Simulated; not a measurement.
# Fe2O2Cl2, PBE: a self-consistent calculation at fixed positions

Program: an electronic-structure code (development build), plane waves with its own PAW datasets. The cell matches entry 1010309 of the Crystallography Open Database, at 1.003 times its volume per atom.

## Input

Lengths are in Å, energies in eV and positions fractional. Keys for the starting density, mixing and convergence are left out.

```yaml
crystal:
  lattice:
    - [3.754153, 0.0, 0.0]
    - [0.0, 7.958805, 0.0]
    - [0.0, 0.0, 3.303655]
  atoms:
    - { symbol: Fe, position: [0.0, 0.097, 0.5] }
    - { symbol: Fe, position: [0.5, 0.903, 0.0] }
    - { symbol: O, position: [0.0, 0.917, 0.0] }
    - { symbol: O, position: [0.5, 0.083, 0.5] }
    - { symbol: Cl, position: [0.0, 0.305, 0.0] }
    - { symbol: Cl, position: [0.5, 0.695, 0.5] }
kpoints:
  mp_grid: { grid: [5, 3, 5], shift: [0.5, 0.0, 0.5] }
magnetization:
  spin_polarized: false
scf:
  occupations: { method: fermi_dirac }
  lower_state_search: "off"
hamiltonian:
  pseudopotentials: { kind: paw }
  xc: pbe
basis:
  ecutwfc: 420
```

## Result

- Free energy: -12254.2278 eV per cell, -2042.3713 eV per atom (its zero depends on the PAW datasets)
- Energy extrapolated to zero smearing: -12254.0923 eV per cell
- Valence electrons: 58
- k-points at the start of the run: 18
- Spin: not polarised

Electrons near each atom are the smooth valence density's integral over a sphere (radii in Å: Fe 1.40, O 0.95, Cl 1.28). The spheres may overlap, only waves up to 11 Å⁻¹ are summed, and the values aren't ionic charges.

| Atom | Electrons |
|---|---|
| Fe 1 | 16.12 |
| Fe 2 | 16.12 |
| O 3 | 5.63 |
| O 4 | 5.63 |
| Cl 5 | 6.17 |
| Cl 6 | 6.17 |

Long-wave Fourier components of the smooth valence density, as its integral over the cell times exp(-iG·r), in electrons:

| h k l | d, Å | Re | Im |
|---|---|---|---|
| 0 1 0 | 7.959 | 30.3 | 0.00 |
| 0 2 0 | 3.979 | 6.57 | 0.00 |
| 1 1 0 | 3.395 | 0.00 | -16.6 |
| 1 -1 0 | 3.395 | 0.00 | 16.6 |
| 0 1 1 | 3.051 | 0.00 | 10.7 |
| 0 1 -1 | 3.051 | 0.00 | 10.7 |
| 1 2 0 | 2.731 | 0.00 | -9.36 |
| 1 -2 0 | 2.731 | 0.00 | 9.36 |
| 0 3 0 | 2.653 | -0.47 | 0.00 |
| 0 2 1 | 2.542 | 0.00 | 29.2 |
| 0 2 -1 | 2.542 | 0.00 | 29.2 |
| 1 0 1 | 2.480 | -7.52 | 0.00 |
| 1 0 -1 | 2.480 | -7.52 | 0.00 |
| 1 1 1 | 2.368 | -11.1 | 0.00 |

This state isn't known to be the ground state.
